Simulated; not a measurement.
# Mg2Bi2Sr, PBE: a self-consistent calculation at fixed positions

Program: an electronic-structure code (development build), plane waves with its own PAW datasets. The cell is a known structure type with other elements put in, at an estimated volume. It was generated, and needn't be a real material.

## Input

Lengths are in Å, energies in eV and positions fractional. Keys for the starting density, mixing and convergence are left out.

```yaml
crystal:
  lattice:
    - [4.793858, 0.0, 0.0]
    - [-2.396929, 4.151603, 0.0]
    - [0.0, 0.0, 7.986363]
  atoms:
    - { symbol: Mg, position: [0.3333, 0.6667, 0.6286] }
    - { symbol: Mg, position: [0.6667, 0.3333, 0.3714] }
    - { symbol: Bi, position: [0.3333, 0.6667, 0.2571] }
    - { symbol: Bi, position: [0.6667, 0.3333, 0.7429] }
    - { symbol: Sr, position: [0.0, 0.0, 0.0] }
kpoints:
  mp_grid: { grid: [4, 4, 3], shift: [0.0, 0.0, 0.0] }
magnetization:
  spin_polarized: false
scf:
  occupations: { method: fermi_dirac, width: 0.0271 }
  lower_state_search: "off"
hamiltonian:
  pseudopotentials: { kind: paw }
  xc: pbe
basis:
  ecutwfc: 420
```

## Result

- Free energy: -32187.8132 eV per cell, -6437.5626 eV per atom (its zero depends on the PAW datasets)
- Energy extrapolated to zero smearing: -32187.8132 eV per cell
- Valence electrons: 60
- k-points at the start of the run: 17
- Spin: not polarised

Electrons near each atom are the smooth valence density's integral over a sphere (radii in Å: Mg 1.40, Bi 1.40, Sr 1.40). The spheres may overlap, only waves up to 11 Å⁻¹ are summed, and the values aren't ionic charges.

| Atom | Electrons |
|---|---|
| Mg 1 | 8.87 |
| Mg 2 | 8.87 |
| Bi 3 | 13.05 |
| Bi 4 | 13.05 |
| Sr 5 | 7.98 |

Long-wave Fourier components of the smooth valence density, as its integral over the cell times exp(-iG·r), in electrons:

| h k l | d, Å | Re | Im |
|---|---|---|---|
| 0 0 1 | 7.986 | -5.45 | 0.00 |
| 0 1 0 | 4.152 | -12.3 | 0.00 |
| 1 0 0 | 4.152 | -12.3 | 0.00 |
| 1 -1 0 | 4.152 | -12.3 | 0.00 |
| 0 0 2 | 3.993 | -15.1 | 0.00 |
| 0 1 1 | 3.684 | 18.5 | 0.00 |
| 0 1 -1 | 3.684 | 4.25 | 0.00 |
| 1 0 1 | 3.684 | 4.25 | 0.00 |
| 1 0 -1 | 3.684 | 18.5 | 0.00 |
| 1 -1 1 | 3.684 | 18.5 | 0.00 |
| 1 -1 -1 | 3.684 | 4.26 | 0.00 |
| 0 1 2 | 2.878 | 23.0 | 0.00 |
| 0 1 -2 | 2.878 | 1.38 | 0.00 |
| 1 0 2 | 2.878 | 1.38 | 0.00 |

This state isn't known to be the ground state.
